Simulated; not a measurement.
# Sr2N2O6, BLYP: a self-consistent calculation at fixed positions

Program: an electronic-structure code (development build), plane waves with its own PAW datasets. The cell is a known structure type with other elements put in, then strained and with its atoms displaced. It was generated, and needn't be a real material.

## Input

Lengths are in Å, energies in eV and positions fractional. Keys for the starting density, mixing and convergence are left out.

```yaml
crystal:
  lattice:
    - [5.885229, -0.248416, 0.068739]
    - [-0.207004, 5.099753, 0.097306]
    - [-1.150131, 0.125972, 4.000022]
  atoms:
    - { symbol: Sr, position: [0.704381, 0.247739, 0.343565] }
    - { symbol: Sr, position: [0.291023, 0.738739, 0.646331] }
    - { symbol: "N", position: [0.149285, 0.244384, 0.061654] }
    - { symbol: "N", position: [0.84077, 0.740999, 0.94197] }
    - { symbol: O, position: [0.106733, 0.248318, 0.670343] }
    - { symbol: O, position: [0.892166, 0.754934, 0.339344] }
    - { symbol: O, position: [0.336001, 0.477431, 0.167436] }
    - { symbol: O, position: [0.671181, 0.989312, 0.817194] }
    - { symbol: O, position: [0.665533, 0.516432, 0.825449] }
    - { symbol: O, position: [0.324449, 0.023773, 0.188066] }
kpoints:
  mp_grid: { grid: [3, 4, 5], shift: [0.5, 0.5, 0.0] }
magnetization:
  spin_polarized: false
scf:
  occupations: { method: fermi_dirac, width: 0.0195 }
  lower_state_search: "off"
hamiltonian:
  pseudopotentials: { kind: paw }
  xc: blyp
basis:
  ecutwfc: 420
```

## Result

- Free energy: -11292.7344 eV per cell, -1129.2734 eV per atom (its zero depends on the PAW datasets)
- Energy extrapolated to zero smearing: -11292.7287 eV per cell
- Valence electrons: 66
- k-points at the start of the run: 30
- Spin: not polarised

Electrons near each atom are the smooth valence density's integral over a sphere (radii in Å: Sr 1.40, N 1.02, O 0.95). The spheres may overlap, only waves up to 11 Å⁻¹ are summed, and the values aren't ionic charges.

| Atom | Electrons |
|---|---|
| Sr 1 | 8.22 |
| Sr 2 | 8.21 |
| N 3 | 4.77 |
| N 4 | 4.74 |
| O 5 | 5.55 |
| O 6 | 5.53 |
| O 7 | 5.61 |
| O 8 | 5.56 |
| O 9 | 5.65 |
| O 10 | 5.61 |

Long-wave Fourier components of the smooth valence density, as its integral over the cell times exp(-iG·r), in electrons:

| h k l | d, Å | Re | Im |
|---|---|---|---|
| 1 0 0 | 5.665 | -1.37 | 0.08 |
| 0 1 0 | 5.084 | -0.20 | -0.69 |
| 0 0 1 | 4.011 | 3.29 | -0.12 |
| 1 -1 0 | 3.921 | 3.13 | 0.02 |
| 1 0 -1 | 3.774 | 0.61 | 0.12 |
| 1 1 0 | 3.660 | -1.94 | 0.46 |
| 0 1 1 | 3.211 | -5.32 | -1.36 |
| 1 -1 -1 | 3.158 | 17.2 | 0.31 |
| 0 1 -1 | 3.090 | 3.66 | -0.05 |
| 1 0 1 | 2.931 | -6.24 | 0.27 |
| 1 1 -1 | 2.916 | -13.9 | -0.49 |
| 2 0 0 | 2.833 | -16.4 | -0.39 |
| 2 0 -1 | 2.667 | -16.0 | -0.37 |
| 2 -1 0 | 2.550 | 14.3 | -0.26 |

This state isn't known to be the ground state.
